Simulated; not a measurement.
# C23Be, r2SCAN: a self-consistent calculation at fixed positions

Program: an electronic-structure code (development build), plane waves with its own PAW datasets. The cell is a crystal's, with a point defect. It was generated, and needn't be a real material.

## Input

Lengths are in Å, energies in eV and positions fractional. Keys for the starting density, mixing and convergence are left out.

```yaml
crystal:
  lattice:
    - [0.0, 3.54265625, 3.54265625]
    - [3.54265625, 0.0, 3.54265625]
    - [5.31398437, 5.31398437, 0.0]
  atoms:
    - { symbol: C, position: [0.0, 0.0, 0.0] }
    - { symbol: C, position: [0.0, 0.0, 0.333333333] }
    - { symbol: C, position: [0.0, 0.0, 0.666666667] }
    - { symbol: C, position: [0.0, 0.5, 0.0] }
    - { symbol: C, position: [0.0, 0.5, 0.333333333] }
    - { symbol: C, position: [0.0, 0.5, 0.666666667] }
    - { symbol: C, position: [0.5, 0.0, 0.0] }
    - { symbol: C, position: [0.5, 0.0, 0.333333333] }
    - { symbol: C, position: [0.5, 0.0, 0.666666667] }
    - { symbol: C, position: [0.5, 0.5, 0.0] }
    - { symbol: C, position: [0.5, 0.5, 0.333333333] }
    - { symbol: C, position: [0.5, 0.5, 0.666666667] }
    - { symbol: C, position: [0.125, 0.125, 0.083333333] }
    - { symbol: C, position: [0.125, 0.125, 0.416666667] }
    - { symbol: C, position: [0.125, 0.125, 0.75] }
    - { symbol: C, position: [0.125, 0.625, 0.083333333] }
    - { symbol: C, position: [0.125, 0.625, 0.416666667] }
    - { symbol: C, position: [0.125, 0.625, 0.75] }
    - { symbol: C, position: [0.625, 0.125, 0.083333333] }
    - { symbol: C, position: [0.625, 0.125, 0.416666667] }
    - { symbol: C, position: [0.625, 0.125, 0.75] }
    - { symbol: C, position: [0.625, 0.625, 0.083333333] }
    - { symbol: C, position: [0.625, 0.625, 0.416666667] }
    - { symbol: Be, position: [0.625, 0.625, 0.75], spin: 2.0 }
kpoints:
  mp_grid: { grid: [5, 5, 3], shift: [0.5, 0.5, 0.0] }
magnetization:
  spin_polarized: true
scf:
  occupations: { method: gaussian, width: 0.0325 }
hamiltonian:
  pseudopotentials: { kind: paw }
  xc: r2scan
basis:
  ecutwfc: 500
```

## Result

- Free energy: -5872.7842 eV per cell, -244.6993 eV per atom (its zero depends on the PAW datasets)
- Energy extrapolated to zero smearing: -5872.7837 eV per cell
- Valence electrons: 94
- k-points at the start of the run: 24
- Spin: collinear
- Total spin moment of the cell: about -0.1 μB

Electrons near each atom are the smooth valence density's integral over a sphere (radii in Å: C 1.06, Be 1.31). The spheres may overlap, only waves up to 11 Å⁻¹ are summed, and the values aren't ionic charges. The spin moments are the program's own, from other spheres that don't overlap.

| Atom | Electrons | Spin moment, μB |
|---|---|---|
| C 1 | 4.77 | 0.00 |
| C 2 | 4.76 | 0.00 |
| C 3 | 4.76 | 0.00 |
| C 4 | 4.77 | 0.00 |
| C 5 | 4.76 | 0.00 |
| C 6 | 4.67 | -0.01 |
| C 7 | 4.77 | 0.00 |
| C 8 | 4.76 | 0.00 |
| C 9 | 4.67 | -0.01 |
| C 10 | 4.71 | 0.00 |
| C 11 | 4.75 | 0.00 |
| C 12 | 4.67 | -0.03 |
| C 13 | 4.77 | 0.00 |
| C 14 | 4.77 | 0.00 |
| C 15 | 4.74 | 0.00 |
| C 16 | 4.76 | 0.00 |
| C 17 | 4.76 | 0.00 |
| C 18 | 4.74 | 0.00 |
| C 19 | 4.76 | 0.00 |
| C 20 | 4.76 | 0.00 |
| C 21 | 4.74 | 0.00 |
| C 22 | 4.76 | 0.00 |
| C 23 | 4.76 | 0.00 |
| Be 24 | 5.41 | -0.01 |

Long-wave Fourier components of the smooth valence density, as its integral over the cell times exp(-iG·r), in electrons:

| h k l | d, Å | Re | Im |
|---|---|---|---|
| 0 0 1 | 6.136 | 0.02 | -1.76 |
| 1 1 1 | 4.339 | -1.60 | -0.03 |
| 1 0 0 | 4.091 | 1.07 | -1.16 |
| 0 1 0 | 4.091 | 1.07 | -1.16 |
| 0 1 1 | 4.091 | 1.12 | 1.14 |
| 1 0 1 | 4.091 | 1.12 | 1.14 |
| 1 1 0 | 3.543 | 0.02 | 1.56 |
| 1 1 2 | 3.543 | 0.08 | -1.51 |
| 0 0 2 | 3.068 | 1.51 | -0.09 |
| 1 0 -1 | 2.976 | -1.04 | -0.97 |
| 0 1 -1 | 2.976 | -1.04 | -0.97 |
| 0 1 2 | 2.976 | -1.05 | 1.03 |
| 1 0 2 | 2.976 | -1.05 | 1.03 |
| 1 -1 0 | 2.505 | -1.24 | 0.00 |

This state isn't known to be the ground state.
